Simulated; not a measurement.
# TaPd3, ωPBEh: a self-consistent calculation at fixed positions

Program: an electronic-structure code (development build), plane waves with its own PAW datasets. The cell is a known structure type with other elements put in, at an estimated volume. It was generated, and needn't be a real material.

## Input

Lengths are in Å, energies in eV and positions fractional. Keys for the starting density, mixing and convergence are left out.

```yaml
crystal:
  lattice:
    - [0.0, 3.81416, 0.0]
    - [3.81416, 0.0, 0.0]
    - [1.90708, 1.90708, -4.240041]
  atoms:
    - { symbol: Ta, position: [0.5, 0.5, 0.0] }
    - { symbol: Pd, position: [0.0, 0.0, 0.0] }
    - { symbol: Pd, position: [0.75, 0.25, 0.5] }
    - { symbol: Pd, position: [0.25, 0.75, 0.5] }
kpoints:
  mp_grid: { grid: [3, 3, 3], shift: [0, 0, 0] }
magnetization:
  spin_polarized: false
scf:
  occupations: { method: fermi_dirac }
hamiltonian:
  pseudopotentials: { kind: paw }
  xc: wpbeh
basis:
  ecutwfc: 420
```

## Result

The hybrid ran on the mesh above. Its free energy and density were then corrected to a 5×5×4 mesh, by adding the change that a PBE run showed between the two meshes.

- Free energy: -30843.8724 eV per cell, -7710.9681 eV per atom (its zero depends on the PAW datasets)
- Valence electrons: 67
- k-points at the start of the run: 6
- Spin: not polarised

Electrons near each atom are the smooth valence density's integral over a sphere (radii in Å: Ta 1.40, Pd 1.40). The spheres may overlap, only waves up to 11 Å⁻¹ are summed, and the values aren't ionic charges.

| Atom | Electrons |
|---|---|
| Ta 1 | 10.96 |
| Pd 2 | 17.59 |
| Pd 3 | 17.53 |
| Pd 4 | 17.53 |

Long-wave Fourier components of the smooth valence density, as its integral over the cell times exp(-iG·r), in electrons:

| h k l | d, Å | Re | Im |
|---|---|---|---|
| 0 0 1 | 4.240 | -5.59 | 0.00 |
| 0 1 0 | 3.478 | 5.45 | 0.00 |
| 0 1 1 | 3.478 | 5.45 | 0.00 |
| 1 0 0 | 3.478 | 5.45 | 0.00 |
| 1 0 1 | 3.478 | 5.45 | 0.00 |
| 1 1 1 | 2.697 | -5.04 | 0.00 |
| 1 -1 0 | 2.697 | -5.04 | 0.00 |
| 1 1 0 | 2.276 | 30.7 | 0.00 |
| 1 1 2 | 2.276 | 30.7 | 0.00 |
| 1 -1 1 | 2.276 | 30.7 | 0.00 |
| 1 -1 -1 | 2.276 | 30.7 | 0.00 |
| 0 1 2 | 2.271 | 4.53 | 0.00 |
| 0 1 -1 | 2.271 | 4.53 | 0.00 |
| 1 0 2 | 2.271 | 4.53 | 0.00 |

This state isn't known to be the ground state.
